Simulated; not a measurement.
# K2La2Ti2O8, LDA: a self-consistent calculation at fixed positions

Program: an electronic-structure code (development build), plane waves with its own PAW datasets. The cell is strained, with displaced atoms. It was generated, and needn't be a real material.

## Input

Lengths are in Å, energies in eV and positions fractional. Keys for the starting density, mixing and convergence are left out.

```yaml
crystal:
  lattice:
    - [3.747898, 0.052926, 0.114766]
    - [0.052926, 3.804763, 0.003079]
    - [0.402401, 0.010794, 13.088108]
  atoms:
    - { symbol: K, position: [0.25948, 0.247909, 0.607308] }
    - { symbol: K, position: [0.757395, 0.71674, 0.405949] }
    - { symbol: La, position: [0.290791, 0.198994, 0.903369] }
    - { symbol: La, position: [0.775815, 0.760309, 0.11131] }
    - { symbol: Ti, position: [0.740278, 0.788555, 0.734941] }
    - { symbol: Ti, position: [0.286766, 0.226622, 0.265129] }
    - { symbol: O, position: [0.784101, 0.230011, 0.781574] }
    - { symbol: O, position: [0.206106, 0.762773, 0.776943] }
    - { symbol: O, position: [0.286951, 0.749716, 0.232675] }
    - { symbol: O, position: [0.754909, 0.248898, 0.222989] }
    - { symbol: O, position: [0.258529, 0.249754, 0.401948] }
    - { symbol: O, position: [0.763145, 0.681434, 0.595097] }
    - { symbol: O, position: [0.266393, 0.275905, 0.072575] }
    - { symbol: O, position: [0.776454, 0.792366, 0.936065] }
kpoints:
  mp_grid: { grid: [5, 5, 2], shift: [0.5, 0.5, 0.5] }
magnetization:
  spin_polarized: false
scf:
  occupations: { method: fermi_dirac, width: 0.0729 }
  lower_state_search: "off"
hamiltonian:
  pseudopotentials: { kind: paw }
  xc: lda
basis:
  ecutwfc: 420
```

## Result

- Free energy: -24508.5811 eV per cell, -1750.6129 eV per atom (its zero depends on the PAW datasets)
- Energy extrapolated to zero smearing: -24508.5811 eV per cell
- Valence electrons: 112
- k-points at the start of the run: 25
- Spin: not polarised

Electrons near each atom are the smooth valence density's integral over a sphere (radii in Å: K 1.40, La 1.40, Ti 1.40, O 0.95). The spheres may overlap, only waves up to 11 Å⁻¹ are summed, and the values aren't ionic charges.

| Atom | Electrons |
|---|---|
| K 1 | 7.97 |
| K 2 | 7.96 |
| La 3 | 8.41 |
| La 4 | 8.38 |
| Ti 5 | 12.13 |
| Ti 6 | 12.40 |
| O 7 | 5.75 |
| O 8 | 5.74 |
| O 9 | 5.77 |
| O 10 | 5.79 |
| O 11 | 5.64 |
| O 12 | 5.61 |
| O 13 | 5.64 |
| O 14 | 5.64 |

Long-wave Fourier components of the smooth valence density, as its integral over the cell times exp(-iG·r), in electrons:

| h k l | d, Å | Re | Im |
|---|---|---|---|
| 0 0 1 | 13.070 | 5.08 | -0.64 |
| 0 0 2 | 6.535 | -21.5 | -0.14 |
| 0 0 3 | 4.357 | 0.17 | 0.61 |
| 0 1 0 | 3.804 | 3.70 | -0.57 |
| 1 0 0 | 3.741 | -1.12 | 0.46 |
| 1 0 1 | 3.657 | -12.2 | 3.98 |
| 0 1 1 | 3.652 | -7.52 | 2.52 |
| 0 1 -1 | 3.652 | 17.1 | -3.30 |
| 1 0 -1 | 3.540 | 12.8 | -4.00 |
| 1 0 2 | 3.336 | 4.57 | 0.29 |
| 0 1 2 | 3.288 | -1.46 | 3.85 |
| 0 1 -2 | 3.287 | -6.62 | -3.35 |
| 0 0 4 | 3.267 | 3.87 | 1.46 |
| 1 0 -2 | 3.164 | -2.10 | 0.66 |

This state isn't known to be the ground state.
